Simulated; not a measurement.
# Ni4Li2Sn2, PBE: a self-consistent calculation at fixed positions

Program: an electronic-structure code (development build), plane waves with its own PAW datasets. The cell is strained, with displaced atoms. It was generated, and needn't be a real material.

## Input

Lengths are in Å, energies in eV and positions fractional. Keys for the starting density, mixing and convergence are left out.

```yaml
crystal:
  lattice:
    - [-3.068618, 5.95758, 3.154907]
    - [3.019256, 0.022073, 3.0614]
    - [3.011813, 2.93563, 0.029516]
  atoms:
    - { symbol: Ni, position: [0.127414, 0.383203, 0.227991] }
    - { symbol: Ni, position: [0.626915, 0.883251, 0.250246] }
    - { symbol: Ni, position: [0.374194, 0.108687, 0.750168] }
    - { symbol: Ni, position: [0.864156, 0.650789, 0.748891] }
    - { symbol: Li, position: [0.243342, 0.741267, 0.506915] }
    - { symbol: Li, position: [0.745106, 0.240059, 0.512058] }
    - { symbol: Sn, position: [0.992739, 0.000311, 0.005428] }
    - { symbol: Sn, position: [0.503816, 0.503008, 0.988627] }
kpoints:
  mp_grid: { grid: [3, 5, 5], shift: [0.0, 0.5, 0.5] }
magnetization:
  spin_polarized: false
scf:
  occupations: { method: fermi_dirac }
  lower_state_search: "off"
hamiltonian:
  pseudopotentials: { kind: paw }
  xc: pbe
basis:
  ecutwfc: 420
```

## Result

- Free energy: -35818.7545 eV per cell, -4477.3443 eV per atom (its zero depends on the PAW datasets)
- Energy extrapolated to zero smearing: -35818.6728 eV per cell
- Valence electrons: 106
- k-points at the start of the run: 38
- Spin: not polarised

Electrons near each atom are the smooth valence density's integral over a sphere (radii in Å: Ni 1.38, Li 1.40, Sn 1.40). The spheres may overlap, only waves up to 11 Å⁻¹ are summed, and the values aren't ionic charges.

| Atom | Electrons |
|---|---|
| Ni 1 | 17.59 |
| Ni 2 | 17.66 |
| Ni 3 | 17.59 |
| Ni 4 | 17.66 |
| Li 5 | 3.15 |
| Li 6 | 3.21 |
| Sn 7 | 12.57 |
| Sn 8 | 12.61 |

Long-wave Fourier components of the smooth valence density, as its integral over the cell times exp(-iG·r), in electrons:

| h k l | d, Å | Re | Im |
|---|---|---|---|
| 1 0 0 | 7.061 | -0.81 | 1.57 |
| 0 1 0 | 3.656 | 2.88 | 2.85 |
| 0 1 1 | 3.640 | -4.01 | 0.42 |
| 1 0 1 | 3.547 | 0.70 | -2.45 |
| 2 0 0 | 3.530 | 11.4 | -0.03 |
| 1 1 1 | 3.492 | 14.4 | 0.27 |
| 1 -1 0 | 3.458 | 14.9 | 0.92 |
| 0 0 1 | 3.446 | 16.0 | 0.73 |
| 1 1 0 | 3.069 | -34.5 | 2.00 |
| 1 -1 -1 | 3.028 | -34.1 | -0.70 |
| 2 0 1 | 2.951 | -34.1 | -2.48 |
| 2 1 1 | 2.788 | -2.49 | 0.37 |
| 1 0 -1 | 2.783 | 1.76 | 0.43 |
| 2 -1 0 | 2.747 | 3.18 | 4.80 |

This state isn't known to be the ground state.
